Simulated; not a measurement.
# O3Ta3As3, r2SCAN0: a self-consistent calculation at fixed positions

Program: an electronic-structure code (development build), plane waves with its own PAW datasets. The cell is a known structure type with other elements put in, at an estimated volume. It was generated, and needn't be a real material.

## Input

Lengths are in Å, energies in eV and positions fractional. Keys for the starting density, mixing and convergence are left out.

```yaml
crystal:
  lattice:
    - [8.231362, 0.0, 0.0]
    - [-4.115681, 7.128573, 0.0]
    - [0.0, 0.0, 4.549207]
  atoms:
    - { symbol: O, position: [0.0, 0.0, 0.5] }
    - { symbol: Ta, position: [0.0, 0.0, 0.0] }
    - { symbol: O, position: [0.3333, 0.6667, 0.5] }
    - { symbol: O, position: [0.6666, 0.3333, 0.5] }
    - { symbol: Ta, position: [0.3333, 0.6667, 0.0] }
    - { symbol: Ta, position: [0.6666, 0.3333, 0.0] }
    - { symbol: As, position: [0.5, 0.0, 0.0] }
    - { symbol: As, position: [0.5, 0.5, 0.0] }
    - { symbol: As, position: [0.0, 0.5, 0.0] }
kpoints:
  mp_grid: { grid: [2, 2, 2], shift: [0, 0, 0] }
magnetization:
  spin_polarized: false
scf:
  occupations: { method: fermi_dirac }
hamiltonian:
  pseudopotentials: { kind: paw }
  xc: r2scan0
basis:
  ecutwfc: 500
```

## Result

The hybrid ran on the mesh above. Its free energy and density were then corrected to a 3×3×4 mesh, by adding the change that an r2SCAN run showed between the two meshes.

- Free energy: -46103.8329 eV per cell, -5122.6481 eV per atom (its zero depends on the PAW datasets)
- Valence electrons: 102
- k-points at the start of the run: 6
- Spin: not polarised

Electrons near each atom are the smooth valence density's integral over a sphere (radii in Å: O 0.95, Ta 1.40, As 1.40). The spheres may overlap, only waves up to 11 Å⁻¹ are summed, and the values aren't ionic charges.

| Atom | Electrons |
|---|---|
| O 1 | 5.52 |
| Ta 2 | 10.38 |
| O 3 | 5.49 |
| O 4 | 5.49 |
| Ta 5 | 11.10 |
| Ta 6 | 11.10 |
| As 7 | 14.23 |
| As 8 | 14.21 |
| As 9 | 14.21 |

Long-wave Fourier components of the smooth valence density, as its integral over the cell times exp(-iG·r), in electrons:

| h k l | d, Å | Re | Im |
|---|---|---|---|
| 0 1 0 | 7.129 | -14.0 | 0.00 |
| 1 0 0 | 7.129 | -14.0 | -0.01 |
| 1 -1 0 | 7.129 | -14.0 | -0.01 |
| 0 0 1 | 4.549 | 47.7 | 0.00 |
| 1 1 0 | 4.116 | 29.2 | 0.01 |
| 1 -2 0 | 4.116 | 29.2 | 0.01 |
| 2 -1 0 | 4.116 | 29.2 | 0.02 |
| 0 1 1 | 3.835 | -11.7 | 0.00 |
| 0 1 -1 | 3.835 | -11.7 | 0.00 |
| 1 0 1 | 3.835 | -11.8 | 0.00 |
| 1 0 -1 | 3.835 | -11.8 | 0.00 |
| 1 -1 1 | 3.835 | -11.8 | 0.00 |
| 1 -1 -1 | 3.835 | -11.8 | 0.00 |
| 0 2 0 | 3.564 | 33.2 | 0.00 |

This state isn't known to be the ground state.
